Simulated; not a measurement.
# Cd2H4O4, a composed functional: a self-consistent calculation at fixed positions

Program: an electronic-structure code (development build), plane waves with its own PAW datasets. The cell is strained, with displaced atoms. It was generated, and needn't be a real material.

## Input

Lengths are in Å, energies in eV and positions fractional. Keys for the starting density, mixing and convergence are left out.

```yaml
crystal:
  lattice:
    - [-0.058189, 0.048857, 3.367222]
    - [5.44042, -0.012507, 0.047517]
    - [2.679829, 5.131257, 1.78046]
  atoms:
    - { symbol: Cd, position: [0.84207, 0.842861, 0.311088] }
    - { symbol: Cd, position: [0.150802, 0.149811, 0.696984] }
    - { symbol: H, position: [0.17337, 0.676894, 0.671958] }
    - { symbol: H, position: [0.833311, 0.351567, 0.32814] }
    - { symbol: H, position: [0.840462, 0.498302, 0.999708] }
    - { symbol: O, position: [0.48447, 0.109073, 0.001057] }
    - { symbol: O, position: [0.200562, 0.591888, 0.560737] }
    - { symbol: O, position: [0.779737, 0.15467, 0.443513] }
    - { symbol: H, position: [0.249893, 0.665676, 0.998349] }
    - { symbol: O, position: [0.946424, 0.688845, 0.997597] }
kpoints:
  mp_grid: { grid: [6, 4, 4], shift: [0.0, 0.0, 0.0] }
magnetization:
  spin_polarized: false
scf:
  occupations: { method: fermi_dirac, width: 0.0124 }
  lower_state_search: "off"
hamiltonian:
  pseudopotentials: { kind: paw }
  xc:
    exchange: { pbe: { weight: 1.0, kappa: 1.134, mu: 0.17 } }
    correlation: pbe
basis:
  ecutwfc: 420
```

## Result

- Free energy: -18751.6970 eV per cell, -1875.1697 eV per atom (its zero depends on the PAW datasets)
- Energy extrapolated to zero smearing: -18751.6970 eV per cell
- Valence electrons: 68
- k-points at the start of the run: 52
- Spin: not polarised

Electrons near each atom are the smooth valence density's integral over a sphere (radii in Å: Cd 1.40, H 0.66, O 0.95). The spheres may overlap, only waves up to 11 Å⁻¹ are summed, and the values aren't ionic charges.

| Atom | Electrons |
|---|---|
| Cd 1 | 18.84 |
| Cd 2 | 18.86 |
| H 3 | 1.10 |
| H 4 | 1.09 |
| H 5 | 0.78 |
| O 6 | 5.51 |
| O 7 | 5.87 |
| O 8 | 5.86 |
| H 9 | 0.89 |
| O 10 | 5.88 |

Long-wave Fourier components of the smooth valence density, as its integral over the cell times exp(-iG·r), in electrons:

| h k l | d, Å | Re | Im |
|---|---|---|---|
| 0 0 1 | 5.111 | -10.5 | 0.49 |
| 0 1 0 | 4.811 | 18.1 | 0.94 |
| 0 1 1 | 4.794 | 18.2 | 0.61 |
| 1 0 1 | 3.225 | 17.8 | 1.08 |
| 1 0 0 | 3.171 | 18.5 | 1.46 |
| 0 1 -1 | 2.893 | -20.1 | 3.83 |
| 0 1 2 | 2.882 | -20.3 | 5.33 |
| 1 -1 0 | 2.874 | 14.7 | -1.89 |
| 1 1 1 | 2.852 | 12.8 | -0.28 |
| 0 2 1 | 2.720 | 24.1 | 1.56 |
| 0 0 2 | 2.556 | -3.88 | 0.83 |
| 1 -1 1 | 2.534 | -5.84 | -11.7 |
| 1 1 2 | 2.514 | -8.49 | 10.6 |
| 1 -1 -1 | 2.477 | -6.10 | -11.5 |

This state isn't known to be the ground state.
